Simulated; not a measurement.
# EuRbO2In2Na2S4, a composed functional: a self-consistent calculation at fixed positions

Program: an electronic-structure code (development build), plane waves with its own PAW datasets. The cell is a stack of two films. It was generated, and needn't be a real material.

## Input

Lengths are in Å, energies in eV and positions fractional. Keys for the starting density, mixing and convergence are left out.

```yaml
crystal:
  lattice:
    - [3.664158, 0.014201, 0.00589]
    - [1.819775, -3.174825, 0.000523]
    - [0.033019, 0.015679, 20.60264]
  atoms:
    - { symbol: Eu, position: [0.468411, 0.300609, 0.197836] }
    - { symbol: Rb, position: [0.802123, 0.650651, 0.05085] }
    - { symbol: O, position: [0.800996, 0.632895, 0.243256] }
    - { symbol: O, position: [0.135139, 0.96737, 0.150845] }
    - { symbol: In, position: [0.917407, 0.311986, 0.51347] }
    - { symbol: In, position: [0.588047, 0.982315, 0.85851] }
    - { symbol: Na, position: [0.585575, 0.961891, 0.344098] }
    - { symbol: Na, position: [0.245387, 0.627294, 0.689623] }
    - { symbol: S, position: [0.249363, 0.624676, 0.442631] }
    - { symbol: S, position: [0.918981, 0.30913, 0.783847] }
    - { symbol: S, position: [0.585625, 0.956341, 0.592978] }
    - { symbol: S, position: [0.272293, 0.623673, 0.933955] }
kpoints:
  mp_grid: { grid: [6, 6, 1], shift: [0.0, 0.0, 0.5] }
magnetization:
  spin_polarized: false
scf:
  occupations: { method: fermi_dirac, width: 0.0118 }
  lower_state_search: "off"
hamiltonian:
  pseudopotentials: { kind: paw }
  xc: { exchange: { slater: 0.75, rpbe: 0.25 }, correlation: pbe }
basis:
  ecutwfc: 420
```

## Result

- Free energy: -30135.8088 eV per cell, -2511.3174 eV per atom (its zero depends on the PAW datasets)
- Energy extrapolated to zero smearing: -30135.7955 eV per cell
- Valence electrons: 106
- k-points at the start of the run: 20
- Spin: not polarised

Electrons near each atom are the smooth valence density's integral over a sphere (radii in Å: Eu 1.40, Rb 1.40, O 0.95, In 1.40, Na 1.40, S 1.32). The spheres may overlap, only waves up to 11 Å⁻¹ are summed, and the values aren't ionic charges.

| Atom | Electrons |
|---|---|
| Eu 1 | 14.93 |
| Rb 2 | 7.51 |
| O 3 | 5.57 |
| O 4 | 5.58 |
| In 5 | 11.46 |
| In 6 | 11.46 |
| Na 7 | 8.28 |
| Na 8 | 8.29 |
| S 9 | 5.33 |
| S 10 | 5.30 |
| S 11 | 5.25 |
| S 12 | 5.31 |

Long-wave Fourier components of the smooth valence density, as its integral over the cell times exp(-iG·r), in electrons:

| h k l | d, Å | Re | Im |
|---|---|---|---|
| 0 0 1 | 20.602 | 0.74 | -8.18 |
| 0 0 2 | 10.301 | -8.71 | -3.80 |
| 0 0 3 | 6.867 | -22.9 | 10.5 |
| 0 0 4 | 5.151 | 1.58 | 8.23 |
| 0 0 5 | 4.120 | 0.20 | -2.55 |
| 0 0 6 | 3.434 | 16.4 | -22.8 |
| 1 0 0 | 3.186 | -9.69 | 5.04 |
| 0 1 0 | 3.182 | -0.02 | 0.83 |
| 1 1 0 | 3.165 | -9.50 | 8.07 |
| 1 0 1 | 3.150 | -0.84 | 6.12 |
| 1 0 -1 | 3.147 | -10.2 | -6.25 |
| 0 1 -1 | 3.145 | 7.28 | 5.39 |
| 0 1 1 | 3.144 | -2.23 | 4.35 |
| 1 1 1 | 3.129 | -0.28 | 10.5 |

This state isn't known to be the ground state.
